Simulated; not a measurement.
# Br2Li2O4H8, PBE: a self-consistent calculation at fixed positions

Program: an electronic-structure code (development build), plane waves with its own PAW datasets. The cell comes from a database entry, at a slightly scaled volume.

## Input

Lengths are in Å, energies in eV and positions fractional. Keys for the starting density, mixing and convergence are left out.

```yaml
crystal:
  lattice:
    - [5.342616, 0.0, 0.0]
    - [2.667205, 5.87084, 0.0]
    - [0.893783, 2.737112, 5.779896]
  atoms:
    - { symbol: Br, position: [0.25544, 0.12204, 0.23322] }
    - { symbol: Br, position: [0.74456, 0.87796, 0.76678] }
    - { symbol: Li, position: [0.309, 0.378, 0.483] }
    - { symbol: Li, position: [0.691, 0.622, 0.517] }
    - { symbol: O, position: [0.9858, 0.7182, 0.2951] }
    - { symbol: O, position: [0.0142, 0.2818, 0.7049] }
    - { symbol: O, position: [0.6131, 0.4807, 0.2914] }
    - { symbol: O, position: [0.3869, 0.5193, 0.7086] }
    - { symbol: H, position: [0.978946, 0.862133, 0.315071] }
    - { symbol: H, position: [0.021054, 0.137867, 0.684929] }
    - { symbol: H, position: [0.808113, 0.371732, 0.301509] }
    - { symbol: H, position: [0.191887, 0.628268, 0.698491] }
    - { symbol: H, position: [0.58352, 0.622471, 0.138905] }
    - { symbol: H, position: [0.41648, 0.377529, 0.861095] }
    - { symbol: H, position: [0.967163, 0.779301, 0.127484] }
    - { symbol: H, position: [0.032837, 0.220699, 0.872516] }
kpoints:
  mp_grid: { grid: [4, 4, 3], shift: [0.5, 0.0, 0.5] }
magnetization:
  spin_polarized: false
scf:
  occupations: { method: fermi_dirac }
  lower_state_search: "off"
hamiltonian:
  pseudopotentials: { kind: paw }
  xc: pbe
basis:
  ecutwfc: 420
```

## Result

- Free energy: -8381.1845 eV per cell, -523.8240 eV per atom (its zero depends on the PAW datasets)
- Energy extrapolated to zero smearing: -8381.1845 eV per cell
- Valence electrons: 52
- k-points at the start of the run: 24
- Spin: not polarised

Electrons near each atom are the smooth valence density's integral over a sphere (radii in Å: Br 1.40, Li 1.40, O 0.95, H 0.66). The spheres may overlap, only waves up to 11 Å⁻¹ are summed, and the values aren't ionic charges.

| Atom | Electrons |
|---|---|
| Br 1 | 6.10 |
| Br 2 | 6.10 |
| Li 3 | 3.00 |
| Li 4 | 3.00 |
| O 5 | 6.01 |
| O 6 | 6.01 |
| O 7 | 6.00 |
| O 8 | 6.00 |
| H 9 | 1.02 |
| H 10 | 1.02 |
| H 11 | 1.03 |
| H 12 | 1.03 |
| H 13 | 1.02 |
| H 14 | 1.02 |
| H 15 | 1.02 |
| H 16 | 1.02 |

Long-wave Fourier components of the smooth valence density, as its integral over the cell times exp(-iG·r), in electrons:

| h k l | d, Å | Re | Im |
|---|---|---|---|
| 0 0 1 | 5.780 | -8.80 | 0.00 |
| 0 1 0 | 5.306 | -9.83 | 0.00 |
| 0 1 1 | 5.161 | 10.3 | 0.00 |
| 1 0 0 | 4.857 | 2.54 | 0.00 |
| 1 1 0 | 4.607 | -1.26 | 0.00 |
| 1 1 1 | 4.341 | -2.89 | 0.00 |
| 1 0 -1 | 3.823 | -0.36 | 0.00 |
| 1 0 1 | 3.622 | 1.04 | 0.00 |
| 0 1 -1 | 3.273 | 1.61 | 0.00 |
| 0 1 2 | 3.171 | -0.55 | 0.00 |
| 1 2 1 | 3.148 | 1.97 | 0.00 |
| 1 -1 -1 | 3.060 | 17.7 | 0.00 |
| 1 -1 0 | 3.033 | 13.7 | 0.00 |
| 0 2 1 | 2.934 | -5.66 | 0.00 |

This state isn't known to be the ground state.
